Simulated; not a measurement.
# Na4C4, r2SCAN: a self-consistent calculation at fixed positions

Program: an electronic-structure code (development build), plane waves with its own PAW datasets. The cell is disordered. It was generated, and needn't be a real material.

## Input

Lengths are in Å, energies in eV and positions fractional. Keys for the starting density, mixing and convergence are left out.

```yaml
crystal:
  lattice:
    - [5.435952, 0.4452, 1.231839]
    - [-0.198627, 5.732928, 0.818488]
    - [-0.249333, 1.784997, 5.386461]
  atoms:
    - { symbol: Na, position: [0.086627, 0.966865, 0.789281] }
    - { symbol: Na, position: [0.354259, 0.498238, 0.365256] }
    - { symbol: Na, position: [0.543455, 0.155735, 0.928974] }
    - { symbol: Na, position: [0.999337, 0.357753, 0.059622] }
    - { symbol: C, position: [0.076104, 0.877332, 0.37812] }
    - { symbol: C, position: [0.4486, 0.635517, 0.848208] }
    - { symbol: C, position: [0.713731, 0.956369, 0.381539] }
    - { symbol: C, position: [0.795209, 0.688718, 0.237376] }
kpoints:
  mp_grid: { grid: [4, 4, 4], shift: [0.0, 0.0, 0.5] }
magnetization:
  spin_polarized: false
scf:
  occupations: { method: fermi_dirac }
  lower_state_search: "off"
hamiltonian:
  pseudopotentials: { kind: paw }
  xc: r2scan
basis:
  ecutwfc: 500
```

## Result

- Free energy: -6944.0938 eV per cell, -868.0117 eV per atom (its zero depends on the PAW datasets)
- Energy extrapolated to zero smearing: -6944.0175 eV per cell
- Valence electrons: 52
- k-points at the start of the run: 32
- Spin: not polarised

Electrons near each atom are the smooth valence density's integral over a sphere (radii in Å: Na 1.40, C 1.06). The spheres may overlap, only waves up to 11 Å⁻¹ are summed, and the values aren't ionic charges.

| Atom | Electrons |
|---|---|
| Na 1 | 8.27 |
| Na 2 | 8.25 |
| Na 3 | 8.25 |
| Na 4 | 8.28 |
| C 5 | 3.14 |
| C 6 | 3.07 |
| C 7 | 3.14 |
| C 8 | 3.13 |

Long-wave Fourier components of the smooth valence density, as the integral over the cell of the density times exp(-iG·r), in electrons:

| h k l | d, Å | Re | Im |
|---|---|---|---|
| 1 0 0 | 5.488 | 2.07 | -4.31 |
| 0 1 0 | 5.185 | 1.39 | -1.90 |
| 0 0 1 | 5.003 | 8.41 | -3.06 |
| 0 1 1 | 4.815 | 2.91 | 0.83 |
| 1 0 1 | 4.072 | 5.07 | 2.43 |
| 1 1 1 | 3.946 | -2.65 | 1.21 |
| 1 -1 0 | 3.788 | 3.72 | 2.53 |
| 1 1 0 | 3.750 | 5.50 | 6.12 |
| 1 0 -1 | 3.410 | -0.50 | 3.68 |
| 1 -1 -1 | 3.362 | -19.4 | -2.10 |
| 0 1 -1 | 2.999 | 0.66 | -21.2 |
| 0 2 1 | 2.878 | -3.52 | -2.03 |
| 0 1 2 | 2.785 | -6.88 | -6.13 |
| 1 -1 1 | 2.765 | -0.42 | -3.04 |

This state isn't known to be the ground state.
